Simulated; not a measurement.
# Cl4, PBE0: a self-consistent calculation at fixed positions

Program: an electronic-structure code (development build), plane waves with its own PAW datasets. The cell is a known structure type with other elements put in, at an estimated volume. It was generated, and needn't be a real material.

## Input

Lengths are in Å, energies in eV and positions fractional. Keys for the starting density, mixing and convergence are left out.

```yaml
crystal:
  lattice:
    - [2.466414, 1.682829, 0.0]
    - [2.466414, -1.682829, 0.0]
    - [0.0, 0.0, -7.747074]
  atoms:
    - { symbol: Cl, position: [0.194, 0.806, 0.872] }
    - { symbol: Cl, position: [0.306, 0.694, 0.372] }
    - { symbol: Cl, position: [0.806, 0.194, 0.128] }
    - { symbol: Cl, position: [0.694, 0.306, 0.628] }
kpoints:
  mp_grid: { grid: [4, 4, 1], shift: [0, 0, 0] }
magnetization:
  spin_polarized: false
scf:
  occupations: { method: fermi_dirac, width: 0.083 }
hamiltonian:
  pseudopotentials: { kind: paw }
  xc: pbe0
basis:
  ecutwfc: 420
```

## Result

The hybrid ran on the mesh above. Its free energy and density were then corrected to a 6×6×3 mesh, by adding the change that a PBE run showed between the two meshes.

- Free energy: -4317.3257 eV per cell, -1079.3314 eV per atom (its zero depends on the PAW datasets)
- Valence electrons: 28
- k-points at the start of the run: 7
- Spin: not polarised

Electrons near each atom are the smooth valence density's integral over a sphere (radii in Å: Cl 1.28). The spheres may overlap, only waves up to 11 Å⁻¹ are summed, and the values aren't ionic charges.

| Atom | Electrons |
|---|---|
| Cl 1 | 6.10 |
| Cl 2 | 6.10 |
| Cl 3 | 6.10 |
| Cl 4 | 6.10 |

Long-wave Fourier components of the smooth valence density, as its integral over the cell times exp(-iG·r), in electrons:

| h k l | d, Å | Re | Im |
|---|---|---|---|
| 0 0 2 | 3.873 | -0.65 | 0.00 |
| 0 1 1 | 2.617 | 2.52 | 0.00 |
| 0 1 -1 | 2.617 | 2.52 | 0.00 |
| 1 0 1 | 2.617 | 2.52 | 0.00 |
| 1 0 -1 | 2.617 | 2.52 | 0.00 |
| 1 1 0 | 2.466 | 9.21 | 0.00 |
| 0 1 2 | 2.259 | -7.53 | 0.00 |
| 0 1 -2 | 2.259 | 7.53 | 0.00 |
| 1 0 2 | 2.259 | 7.53 | 0.00 |
| 1 0 -2 | 2.259 | -7.53 | 0.00 |
| 1 1 2 | 2.080 | -0.20 | 0.00 |
| 1 1 -2 | 2.080 | -0.20 | 0.00 |
| 0 0 4 | 1.937 | -5.37 | 0.00 |
| 0 1 3 | 1.892 | -1.38 | 0.00 |

This state isn't known to be the ground state.
